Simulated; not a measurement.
# O6Co2Ba2, r2SCAN +U: a self-consistent calculation at fixed positions

Program: an electronic-structure code (development build), plane waves with its own PAW datasets. The cell is a slab in vacuum. It was generated, and needn't be a real material.

## Input

Lengths are in Å, energies in eV and positions fractional. Keys for the starting density, mixing and convergence are left out.

```yaml
crystal:
  lattice:
    - [5.551406, 0.0, 0.0]
    - [0.066104, 4.709669, 0.0]
    - [0.0, 0.0, 17.426454]
  atoms:
    - { symbol: O, position: [0.2415, 0.486388, 0.214127] }
    - { symbol: O, position: [0.025633, 0.492295, 0.093266] }
    - { symbol: O, position: [0.469293, 0.494596, 0.093885] }
    - { symbol: Co, position: [0.243261, 0.248499, 0.135811], spin: 3.0 }
    - { symbol: Co, position: [0.24756, 0.734683, 0.136407], spin: 3.0 }
    - { symbol: Ba, position: [0.737226, 0.49664, 0.222354] }
    - { symbol: Ba, position: [0.748113, 0.999289, 0.045699] }
    - { symbol: O, position: [0.243656, 0.991653, 0.052634] }
    - { symbol: O, position: [0.466079, 0.995963, 0.169929] }
    - { symbol: O, position: [0.026795, 0.991619, 0.171373] }
kpoints:
  mp_grid: { grid: [3, 4, 1], shift: [0.0, 0.0, 0.0] }
magnetization:
  spin_polarized: true
scf:
  occupations: { method: fermi_dirac, width: 0.1228 }
hamiltonian:
  pseudopotentials: { kind: paw }
  xc: r2scan
  hubbard:
    projectors: atomic
    sites: [{ species: Co, l: d, u: 6.5, j: 0.68 }]
basis:
  ecutwfc: 500
```

## Result

- Free energy: -25598.7901 eV per cell, -2559.8790 eV per atom (its zero depends on the PAW datasets)
- Energy extrapolated to zero smearing: -25598.7898 eV per cell
- Valence electrons: 90
- k-points at the start of the run: 7
- Spin: collinear
- Total spin moment of the cell: about 2.0 μB

Electrons near each atom are the smooth valence density's integral over a sphere (radii in Å: O 0.95, Co 1.39, Ba 1.40). The spheres may overlap, only waves up to 11 Å⁻¹ are summed, and the values aren't ionic charges. The spin moments are the program's own, from other spheres that don't overlap.

| Atom | Electrons | Spin moment, μB |
|---|---|---|
| O 1 | 5.79 | -0.07 |
| O 2 | 5.73 | -0.08 |
| O 3 | 5.73 | -0.09 |
| Co 4 | 18.97 | 1.12 |
| Co 5 | 18.87 | 1.17 |
| Ba 6 | 7.33 | 0.00 |
| Ba 7 | 7.33 | 0.00 |
| O 8 | 5.67 | -0.13 |
| O 9 | 5.75 | -0.07 |
| O 10 | 5.74 | -0.09 |

Long-wave Fourier components of the smooth valence density, as its integral over the cell times exp(-iG·r), in electrons:

| h k l | d, Å | Re | Im |
|---|---|---|---|
| 0 0 1 | 17.427 | 55.7 | -62.5 |
| 0 0 2 | 8.713 | -7.87 | -66.8 |
| 0 0 3 | 5.809 | -38.5 | -26.5 |
| 1 0 0 | 5.551 | 0.86 | -32.3 |
| 1 0 1 | 5.289 | -23.8 | -21.9 |
| 1 0 -1 | 5.289 | 25.2 | -20.9 |
| 0 1 0 | 4.710 | -1.23 | -0.37 |
| 1 0 2 | 4.682 | -32.3 | 3.54 |
| 1 0 -2 | 4.682 | 32.5 | 5.27 |
| 0 1 1 | 4.547 | 3.53 | 4.99 |
| 0 1 -1 | 4.547 | 4.27 | -5.15 |
| 0 0 4 | 4.357 | -27.6 | 7.39 |
| 0 1 2 | 4.143 | 8.73 | 0.31 |
| 0 1 -2 | 4.143 | 9.10 | 0.23 |

This state isn't known to be the ground state.
